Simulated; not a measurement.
# Rb2O4H6, a composed functional: a self-consistent calculation at fixed positions

Program: an electronic-structure code (development build), plane waves with its own PAW datasets. The cell is a known structure type with other elements put in, at an estimated volume, with no exact symmetry. It was generated, and needn't be a real material.

## Input

Lengths are in Å, energies in eV and positions fractional. Keys for the starting density, mixing and convergence are left out.

```yaml
crystal:
  lattice:
    - [0.03787146, 4.33370882, -0.04477292]
    - [4.19664992, 0.03787146, -0.04675534]
    - [2.19978706, 2.26481765, -7.49461907]
  atoms:
    - { symbol: Rb, position: [0.897443, 0.139657, 0.740155] }
    - { symbol: Rb, position: [0.142367, 0.848492, 0.239583] }
    - { symbol: O, position: [0.720989, 0.427799, 0.088114] }
    - { symbol: O, position: [0.434602, 0.70737, 0.598182] }
    - { symbol: O, position: [0.282977, 0.529448, 0.905322] }
    - { symbol: O, position: [0.523158, 0.295817, 0.409019] }
    - { symbol: H, position: [0.613452, 0.377246, 0.233113] }
    - { symbol: H, position: [0.414658, 0.647399, 0.743086] }
    - { symbol: H, position: [0.464302, 0.506324, 0.99468] }
    - { symbol: H, position: [0.455466, 0.972863, 0.497651] }
    - { symbol: H, position: [0.006595, 0.521103, 0.003172] }
    - { symbol: H, position: [0.488661, 0.506946, 0.499976] }
kpoints:
  mp_grid: { grid: [4, 5, 3], shift: [0.0, 0.0, 0.5] }
magnetization:
  spin_polarized: false
scf:
  occupations: { method: fermi_dirac }
  lower_state_search: "off"
hamiltonian:
  pseudopotentials: { kind: paw }
  xc: { exchange: { rpbe: 0.59, b88: 0.41 }, correlation: lda }
basis:
  ecutwfc: 420
```

## Result

- Free energy: -9046.0662 eV per cell, -753.8388 eV per atom (its zero depends on the PAW datasets)
- Energy extrapolated to zero smearing: -9046.0662 eV per cell
- Valence electrons: 48
- k-points at the start of the run: 31
- Spin: not polarised

Electrons near each atom are the smooth valence density's integral over a sphere (radii in Å: Rb 1.40, O 0.95, H 0.66). The spheres may overlap, only waves up to 11 Å⁻¹ are summed, and the values aren't ionic charges.

| Atom | Electrons |
|---|---|
| Rb 1 | 7.47 |
| Rb 2 | 7.47 |
| O 3 | 5.86 |
| O 4 | 5.92 |
| O 5 | 5.86 |
| O 6 | 5.78 |
| H 7 | 0.91 |
| H 8 | 0.93 |
| H 9 | 0.70 |
| H 10 | 0.79 |
| H 11 | 0.79 |
| H 12 | 0.71 |

Long-wave Fourier components of the smooth valence density, as its integral over the cell times exp(-iG·r), in electrons:

| h k l | d, Å | Re | Im |
|---|---|---|---|
| 0 0 1 | 7.446 | 0.19 | 0.37 |
| 1 0 1 | 4.183 | 8.15 | 1.72 |
| 1 0 0 | 4.137 | -6.43 | -2.62 |
| 0 1 1 | 4.061 | -6.77 | -0.53 |
| 0 1 0 | 4.015 | -8.15 | -0.86 |
| 0 0 2 | 3.723 | -1.05 | -1.48 |
| 1 0 2 | 3.298 | -4.90 | -0.66 |
| 0 1 2 | 3.240 | -4.67 | -2.26 |
| 1 0 -1 | 3.231 | 6.05 | 0.16 |
| 0 1 -1 | 3.170 | -5.95 | -0.53 |
| 1 1 1 | 3.041 | 1.27 | 0.26 |
| 1 -1 0 | 2.988 | -1.94 | 0.40 |
| 1 1 2 | 2.845 | -19.0 | -1.53 |
| 1 1 0 | 2.785 | 17.3 | 0.27 |

This state isn't known to be the ground state.
